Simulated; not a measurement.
# MgBSc3, PBE: a self-consistent calculation at fixed positions

Program: an electronic-structure code (development build), plane waves with its own PAW datasets. The cell is a known structure type with other elements put in, then strained and with its atoms displaced. It was generated, and needn't be a real material.

## Input

Lengths are in Å, energies in eV and positions fractional. Keys for the starting density, mixing and convergence are left out.

```yaml
crystal:
  lattice:
    - [4.170465, 0.054026, 0.012305]
    - [0.054026, 4.314853, 0.112939]
    - [0.012305, 0.112939, 4.278825]
  atoms:
    - { symbol: Mg, position: [0.998453, 0.002825, 0.977886] }
    - { symbol: B, position: [0.46159, 0.491728, 0.494091] }
    - { symbol: Sc, position: [0.985604, 0.544136, 0.493498] }
    - { symbol: Sc, position: [0.501279, 0.003342, 0.469927] }
    - { symbol: Sc, position: [0.492464, 0.500092, 0.024062] }
kpoints:
  mp_grid: { grid: [4, 4, 4], shift: [0.0, 0.0, 0.0] }
magnetization:
  spin_polarized: false
scf:
  occupations: { method: fermi_dirac }
  lower_state_search: "off"
hamiltonian:
  pseudopotentials: { kind: paw }
  xc: pbe
basis:
  ecutwfc: 420
```

## Result

- Free energy: -8484.5027 eV per cell, -1696.9005 eV per atom (its zero depends on the PAW datasets)
- Energy extrapolated to zero smearing: -8484.4064 eV per cell
- Valence electrons: 46
- k-points at the start of the run: 36
- Spin: not polarised

Electrons near each atom are the smooth valence density's integral over a sphere (radii in Å: Mg 1.40, B 1.15, Sc 1.40). The spheres may overlap, only waves up to 11 Å⁻¹ are summed, and the values aren't ionic charges.

| Atom | Electrons |
|---|---|
| Mg 1 | 9.25 |
| B 2 | 3.43 |
| Sc 3 | 10.17 |
| Sc 4 | 10.06 |
| Sc 5 | 10.11 |

Long-wave Fourier components of the smooth valence density, as its integral over the cell times exp(-iG·r), in electrons:

| h k l | d, Å | Re | Im |
|---|---|---|---|
| 0 1 0 | 4.309 | -1.94 | 1.81 |
| 0 0 1 | 4.274 | -2.23 | -2.08 |
| 1 0 0 | 4.169 | -2.07 | -0.09 |
| 0 1 1 | 3.118 | 2.27 | -0.53 |
| 1 1 0 | 3.035 | 2.39 | 2.08 |
| 1 0 1 | 2.992 | 2.19 | 2.49 |
| 1 0 -1 | 2.978 | 2.27 | -3.37 |
| 1 -1 0 | 2.959 | 2.74 | -1.50 |
| 0 1 -1 | 2.958 | 2.20 | -2.68 |
| 1 1 1 | 2.523 | 21.4 | -0.05 |
| 1 -1 -1 | 2.471 | 20.7 | 0.95 |
| 1 1 -1 | 2.429 | 20.6 | -2.42 |
| 1 -1 1 | 2.397 | 20.2 | 3.33 |
| 0 2 0 | 2.155 | 19.7 | -2.74 |

This state isn't known to be the ground state.
